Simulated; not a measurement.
# RbAlS2O8, a composed functional: a self-consistent calculation at fixed positions

Program: an electronic-structure code (development build), plane waves with its own PAW datasets. The cell is a known structure type with other elements put in, then strained and with its atoms displaced. It was generated, and needn't be a real material.

## Input

Lengths are in Å, energies in eV and positions fractional. Keys for the starting density, mixing and convergence are left out.

```yaml
crystal:
  lattice:
    - [4.635713, 0.002191, -0.00058]
    - [-2.315959, 4.01206, -1.2e-05]
    - [-0.00098, -0.000589, 7.838413]
  atoms:
    - { symbol: Rb, position: [0.007793, 0.006163, 0.001723] }
    - { symbol: Al, position: [0.001405, 0.999793, 0.500646] }
    - { symbol: S, position: [0.325099, 0.668697, 0.222329] }
    - { symbol: S, position: [0.674491, 0.343757, 0.775168] }
    - { symbol: O, position: [0.328456, 0.674471, 0.013657] }
    - { symbol: O, position: [0.660367, 0.33816, 0.985082] }
    - { symbol: O, position: [0.32324, 0.335591, 0.313452] }
    - { symbol: O, position: [0.651059, 0.985172, 0.317148] }
    - { symbol: O, position: [0.009788, 0.665114, 0.321436] }
    - { symbol: O, position: [0.338677, 0.320892, 0.688675] }
    - { symbol: O, position: [0.979102, 0.660674, 0.6815] }
    - { symbol: O, position: [0.686394, 0.025626, 0.680473] }
kpoints:
  mp_grid: { grid: [5, 5, 3], shift: [0.0, 0.0, 0.5] }
magnetization:
  spin_polarized: false
scf:
  occupations: { method: fermi_dirac, width: 0.0331 }
  lower_state_search: "off"
hamiltonian:
  pseudopotentials: { kind: paw }
  xc: { exchange: r2scan, correlation: pbesol }
basis:
  ecutwfc: 500
```

## Result

- Free energy: -10197.4520 eV per cell, -849.7877 eV per atom (its zero depends on the PAW datasets)
- Energy extrapolated to zero smearing: -10197.4520 eV per cell
- Valence electrons: 72
- k-points at the start of the run: 38
- Spin: not polarised

Electrons near each atom are the smooth valence density's integral over a sphere (radii in Å: Rb 1.40, Al 1.40, S 1.32, O 0.95). The spheres may overlap, only waves up to 11 Å⁻¹ are summed, and the values aren't ionic charges.

| Atom | Electrons |
|---|---|
| Rb 1 | 7.62 |
| Al 2 | 1.96 |
| S 3 | 7.19 |
| S 4 | 7.35 |
| O 5 | 5.69 |
| O 6 | 5.69 |
| O 7 | 5.71 |
| O 8 | 5.73 |
| O 9 | 5.75 |
| O 10 | 5.76 |
| O 11 | 5.80 |
| O 12 | 5.74 |

Long-wave Fourier components of the smooth valence density, as its integral over the cell times exp(-iG·r), in electrons:

| h k l | d, Å | Re | Im |
|---|---|---|---|
| 0 0 1 | 7.838 | 4.73 | 0.02 |
| 1 0 0 | 4.016 | -1.41 | -0.17 |
| 0 1 0 | 4.013 | -1.92 | -0.53 |
| 1 -1 0 | 4.013 | -2.13 | -0.87 |
| 0 0 2 | 3.919 | -10.2 | -0.03 |
| 1 0 -1 | 3.575 | 6.10 | -1.23 |
| 1 0 1 | 3.574 | -8.30 | -0.49 |
| 0 1 -1 | 3.572 | -7.68 | 0.05 |
| 1 -1 -1 | 3.572 | -7.22 | -0.92 |
| 0 1 1 | 3.572 | 6.06 | -0.19 |
| 1 -1 1 | 3.572 | 6.46 | 0.48 |
| 1 0 -2 | 2.805 | 2.80 | 0.27 |
| 1 0 2 | 2.804 | 0.42 | -0.51 |
| 0 1 -2 | 2.804 | 0.43 | 1.31 |

This state isn't known to be the ground state.
